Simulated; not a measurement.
# O4S2Sc4, a composed functional: a self-consistent calculation at fixed positions

Program: an electronic-structure code (development build), plane waves with its own PAW datasets. The cell is strained, with displaced atoms. It was generated, and needn't be a real material.

## Input

Lengths are in Å, energies in eV and positions fractional. Keys for the starting density, mixing and convergence are left out.

```yaml
crystal:
  lattice:
    - [1.791961, 3.117445, -0.011461]
    - [-1.764275, 3.101461, 0.00142]
    - [-0.045818, -0.020621, 12.71079]
  atoms:
    - { symbol: O, position: [0.315298, 0.334047, 0.070892] }
    - { symbol: O, position: [0.635785, 0.674967, 0.562427] }
    - { symbol: O, position: [0.316595, 0.316228, 0.436233] }
    - { symbol: O, position: [0.672894, 0.659722, 0.939685] }
    - { symbol: S, position: [0.017022, 0.951896, 0.253659] }
    - { symbol: S, position: [0.988415, 0.019318, 0.750764] }
    - { symbol: Sc, position: [0.313935, 0.355522, 0.901349] }
    - { symbol: Sc, position: [0.700316, 0.613417, 0.380104] }
    - { symbol: Sc, position: [0.372304, 0.325509, 0.608717] }
    - { symbol: Sc, position: [0.659898, 0.609651, 0.100758] }
kpoints:
  mp_grid: { grid: [4, 4, 1], shift: [0, 0, 0] }
magnetization:
  spin_polarized: false
scf:
  occupations: { method: fermi_dirac }
hamiltonian:
  pseudopotentials: { kind: paw }
  xc:
    exchange: pbe
    correlation: pbe
    exx: { coeff: 0.146, omega: 0.296 }
basis:
  ecutwfc: 420
```

## Result

The hybrid ran on the mesh above. Its free energy and density were then corrected to a 6×6×2 mesh, by adding the change that a PBE run showed between the two meshes.

- Free energy: -12637.7644 eV per cell, -1263.7764 eV per atom (its zero depends on the PAW datasets)
- Valence electrons: 80
- k-points at the start of the run: 10
- Spin: not polarised

Electrons near each atom are the smooth valence density's integral over a sphere (radii in Å: O 0.95, S 1.32, Sc 1.40). The spheres may overlap, only waves up to 11 Å⁻¹ are summed, and the values aren't ionic charges.

| Atom | Electrons |
|---|---|
| O 1 | 5.79 |
| O 2 | 5.73 |
| O 3 | 5.72 |
| O 4 | 5.79 |
| S 5 | 5.49 |
| S 6 | 5.43 |
| Sc 7 | 9.74 |
| Sc 8 | 9.69 |
| Sc 9 | 9.75 |
| Sc 10 | 9.93 |

Long-wave Fourier components of the smooth valence density, as the integral over the cell of the density times exp(-iG·r), in electrons:

| h k l | d, Å | Re | Im |
|---|---|---|---|
| 0 0 1 | 12.710 | 0.96 | -1.07 |
| 0 0 2 | 6.355 | 13.8 | -0.06 |
| 0 0 3 | 4.237 | 3.53 | 0.57 |
| 0 0 4 | 3.178 | -17.9 | -1.77 |
| 1 1 0 | 3.109 | -12.9 | -1.37 |
| 1 0 0 | 3.099 | -15.8 | 0.00 |
| 0 1 0 | 3.075 | -20.1 | -2.17 |
| 1 1 -1 | 3.022 | 7.97 | -0.50 |
| 1 1 1 | 3.018 | -7.87 | -0.49 |
| 1 0 -1 | 3.016 | -5.78 | 0.70 |
| 1 0 1 | 3.005 | 7.53 | -1.91 |
| 0 1 1 | 2.992 | 4.13 | 2.77 |
| 0 1 -1 | 2.986 | -8.48 | -1.55 |
| 1 1 -2 | 2.796 | -13.3 | 1.96 |

This state isn't known to be the ground state.
